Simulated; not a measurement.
# C4NH7, BLYP: a self-consistent calculation at fixed positions

Program: an electronic-structure code (development build), plane waves with its own PAW datasets. The system is an isolated atom, molecule or cluster in a periodic box.

## Input

Lengths are in Å, energies in eV and positions fractional. Keys for the starting density, mixing and convergence are left out.

```yaml
crystal:
  lattice:
    - [14.18116, 0.0, 0.0]
    - [0.0, 17.047158, 0.0]
    - [0.0, 0.0, 14.555092]
  atoms:
    - { symbol: C, position: [0.5301709, 0.465523229, 0.555869076] }
    - { symbol: C, position: [0.512488715, 0.540833349, 0.502080213] }
    - { symbol: C, position: [0.503319476, 0.60432491, 0.454921164] }
    - { symbol: "N", position: [0.547662864, 0.407021316, 0.495747928] }
    - { symbol: C, position: [0.468828679, 0.380524605, 0.431437657] }
    - { symbol: H, position: [0.56571333, 0.476987496, 0.60578382] }
    - { symbol: H, position: [0.446051011, 0.457460501, 0.585231966] }
    - { symbol: H, position: [0.502598545, 0.66341295, 0.417776267] }
    - { symbol: H, position: [0.595389054, 0.422394605, 0.454931938] }
    - { symbol: H, position: [0.404610946, 0.365527547, 0.481780562] }
    - { symbol: H, position: [0.44754363, 0.427230161, 0.394490772] }
    - { symbol: H, position: [0.484567198, 0.33658705, 0.39421618] }
kpoints:
  mp_grid: { grid: [1, 1, 1], shift: [0.0, 0.0, 0.0] }
magnetization:
  spin_polarized: false
scf:
  occupations: { method: gaussian, width: 0.1359 }
  lower_state_search: "off"
hamiltonian:
  pseudopotentials: { kind: paw }
  xc: blyp
basis:
  ecutwfc: 420
```

## Result

- Free energy: -1499.8985 eV per cell, -124.9915 eV per atom (its zero depends on the PAW datasets)
- Energy extrapolated to zero smearing: -1499.8985 eV per cell
- Valence electrons: 28
- k-points at the start of the run: 1
- Spin: not polarised

Electrons near each atom are the smooth valence density's integral over a sphere (radii in Å: C 1.06, N 1.02, H 0.66). The spheres may overlap, only waves up to 11 Å⁻¹ are summed, and the values aren't ionic charges.

| Atom | Electrons |
|---|---|
| C 1 | 4.97 |
| C 2 | 4.32 |
| C 3 | 4.21 |
| N 4 | 5.66 |
| C 5 | 4.73 |
| H 6 | 1.15 |
| H 7 | 0.70 |
| H 8 | 0.76 |
| H 9 | 1.14 |
| H 10 | 0.77 |
| H 11 | 1.00 |
| H 12 | 1.08 |

Long-wave Fourier components of the smooth valence density, as its integral over the cell times exp(-iG·r), in electrons:

| h k l | d, Å | Re | Im |
|---|---|---|---|
| 0 1 0 | 17.047 | -23.1 | -4.86 |
| 0 0 1 | 14.555 | -25.7 | -2.38 |
| 1 0 0 | 14.181 | -26.4 | 1.48 |
| 0 1 1 | 11.069 | 20.7 | 5.49 |
| 0 1 -1 | 11.069 | 21.9 | 3.19 |
| 1 1 0 | 10.902 | 21.8 | 2.80 |
| 1 -1 0 | 10.902 | 21.9 | -5.90 |
| 1 0 1 | 10.157 | 23.6 | 0.77 |
| 1 0 -1 | 10.157 | 25.0 | -3.80 |
| 1 1 1 | 8.726 | -19.0 | -3.04 |
| 1 1 -1 | 8.726 | -21.3 | -1.59 |
| 1 -1 1 | 8.726 | -20.0 | 3.93 |
| 1 -1 -1 | 8.726 | -20.2 | 6.90 |
| 0 2 0 | 8.524 | 11.5 | 7.28 |

This state isn't known to be the ground state.
